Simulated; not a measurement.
# SmBPd3, PBE: a self-consistent calculation at fixed positions

Program: an electronic-structure code (development build), plane waves with its own PAW datasets. The cell is strained, with displaced atoms. It was generated, and needn't be a real material.

## Input

Lengths are in Å, energies in eV and positions fractional. Keys for the starting density, mixing and convergence are left out.

```yaml
crystal:
  lattice:
    - [4.163413, 0.002009, 0.009334]
    - [0.002009, 4.176187, -0.005569]
    - [0.009334, -0.005569, 4.181387]
  atoms:
    - { symbol: Sm, position: [0.987884, 0.992161, 0.987227] }
    - { symbol: B, position: [0.501056, 0.499175, 0.504645] }
    - { symbol: Pd, position: [0.990919, 0.498399, 0.502074] }
    - { symbol: Pd, position: [0.499284, 0.005837, 0.496381] }
    - { symbol: Pd, position: [0.49492, 0.488018, 0.006856] }
kpoints:
  mp_grid: { grid: [4, 4, 4], shift: [0.5, 0.5, 0.0] }
magnetization:
  spin_polarized: false
scf:
  occupations: { method: fermi_dirac }
  lower_state_search: "off"
hamiltonian:
  pseudopotentials: { kind: paw }
  xc: pbe
basis:
  ecutwfc: 420
```

## Result

- Free energy: -29316.6564 eV per cell, -5863.3313 eV per atom (its zero depends on the PAW datasets)
- Energy extrapolated to zero smearing: -29316.2456 eV per cell
- Valence electrons: 73
- k-points at the start of the run: 32
- Spin: not polarised

Electrons near each atom are the smooth valence density's integral over a sphere (radii in Å: Sm 1.40, B 1.15, Pd 1.40). The spheres may overlap, only waves up to 11 Å⁻¹ are summed, and the values aren't ionic charges.

| Atom | Electrons |
|---|---|
| Sm 1 | 13.87 |
| B 2 | 3.40 |
| Pd 3 | 17.66 |
| Pd 4 | 17.66 |
| Pd 5 | 17.65 |

Long-wave Fourier components of the smooth valence density, as its integral over the cell times exp(-iG·r), in electrons:

| h k l | d, Å | Re | Im |
|---|---|---|---|
| 0 0 1 | 4.181 | -5.00 | 0.22 |
| 0 1 0 | 4.176 | -4.94 | -1.19 |
| 1 0 0 | 4.163 | -5.01 | 1.17 |
| 0 1 -1 | 2.959 | -1.55 | -0.63 |
| 1 0 1 | 2.957 | -1.75 | 1.22 |
| 0 1 1 | 2.951 | -1.72 | 0.83 |
| 1 1 0 | 2.950 | -1.75 | 1.89 |
| 1 -1 0 | 2.947 | -1.65 | -1.31 |
| 1 0 -1 | 2.944 | -1.60 | -1.89 |
| 1 -1 1 | 2.415 | 34.1 | 0.88 |
| 1 1 1 | 2.412 | 34.0 | 2.43 |
| 1 1 -1 | 2.409 | 34.0 | 1.93 |
| 1 -1 -1 | 2.403 | 34.0 | 0.38 |
| 0 0 2 | 2.091 | 29.5 | 0.31 |

This state isn't known to be the ground state.
